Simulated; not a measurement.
# TmO6La2Re, a composed functional: a self-consistent calculation at fixed positions

Program: an electronic-structure code (development build), plane waves with its own PAW datasets. The cell is a known structure type with other elements put in, at an estimated volume. It was generated, and needn't be a real material.

## Input

Lengths are in Å, energies in eV and positions fractional. Keys for the starting density, mixing and convergence are left out.

```yaml
crystal:
  lattice:
    - [0.0, 4.10281, 4.10281]
    - [4.10281, 0.0, 4.10281]
    - [4.10281, 4.10281, 0.0]
  atoms:
    - { symbol: Tm, position: [0.5, 0.5, 0.5] }
    - { symbol: O, position: [0.75, 0.25, 0.25] }
    - { symbol: O, position: [0.25, 0.75, 0.25] }
    - { symbol: O, position: [0.25, 0.75, 0.75] }
    - { symbol: O, position: [0.75, 0.25, 0.75] }
    - { symbol: O, position: [0.25, 0.25, 0.75] }
    - { symbol: O, position: [0.75, 0.75, 0.25] }
    - { symbol: La, position: [0.25, 0.25, 0.25] }
    - { symbol: La, position: [0.75, 0.75, 0.75] }
    - { symbol: Re, position: [0.0, 0.0, 0.0] }
kpoints:
  mp_grid: { grid: [4, 4, 4], shift: [0.0, 0.0, 0.0] }
magnetization:
  spin_polarized: false
scf:
  occupations: { method: fermi_dirac }
  lower_state_search: "off"
hamiltonian:
  pseudopotentials: { kind: paw }
  xc: { exchange: { rpbe: 0.41, b88: 0.59 }, correlation: pbe }
basis:
  ecutwfc: 420
```

## Result

- Free energy: -39790.6584 eV per cell, -3979.0658 eV per atom (its zero depends on the PAW datasets)
- Energy extrapolated to zero smearing: -39790.4430 eV per cell
- Valence electrons: 96
- k-points at the start of the run: 8
- Spin: not polarised

Electrons near each atom are the smooth valence density's integral over a sphere (radii in Å: Tm 1.40, O 0.95, La 1.40, Re 1.40). The spheres may overlap, only waves up to 11 Å⁻¹ are summed, and the values aren't ionic charges.

| Atom | Electrons |
|---|---|
| Tm 1 | 21.97 |
| O 2 | 5.71 |
| O 3 | 5.71 |
| O 4 | 5.71 |
| O 5 | 5.71 |
| O 6 | 5.71 |
| O 7 | 5.71 |
| La 8 | 8.06 |
| La 9 | 8.06 |
| Re 10 | 14.02 |

Long-wave Fourier components of the smooth valence density, as its integral over the cell times exp(-iG·r), in electrons:

| h k l | d, Å | Re | Im |
|---|---|---|---|
| 0 0 1 | 4.737 | -7.89 | 0.00 |
| 0 1 0 | 4.737 | -7.89 | 0.00 |
| 1 0 0 | 4.737 | -7.89 | 0.00 |
| 1 1 1 | 4.737 | -7.89 | 0.00 |
| 0 1 1 | 4.103 | 27.3 | 0.00 |
| 1 0 1 | 4.103 | 27.3 | 0.00 |
| 1 1 0 | 4.103 | 27.3 | 0.00 |
| 0 1 -1 | 2.901 | 22.1 | 0.00 |
| 1 0 -1 | 2.901 | 22.1 | 0.00 |
| 1 1 2 | 2.901 | 22.1 | 0.00 |
| 1 2 1 | 2.901 | 22.1 | 0.00 |
| 1 -1 0 | 2.901 | 22.1 | 0.00 |
| 2 1 1 | 2.901 | 22.1 | 0.00 |
| 0 1 2 | 2.474 | -7.43 | 0.00 |

This state isn't known to be the ground state.
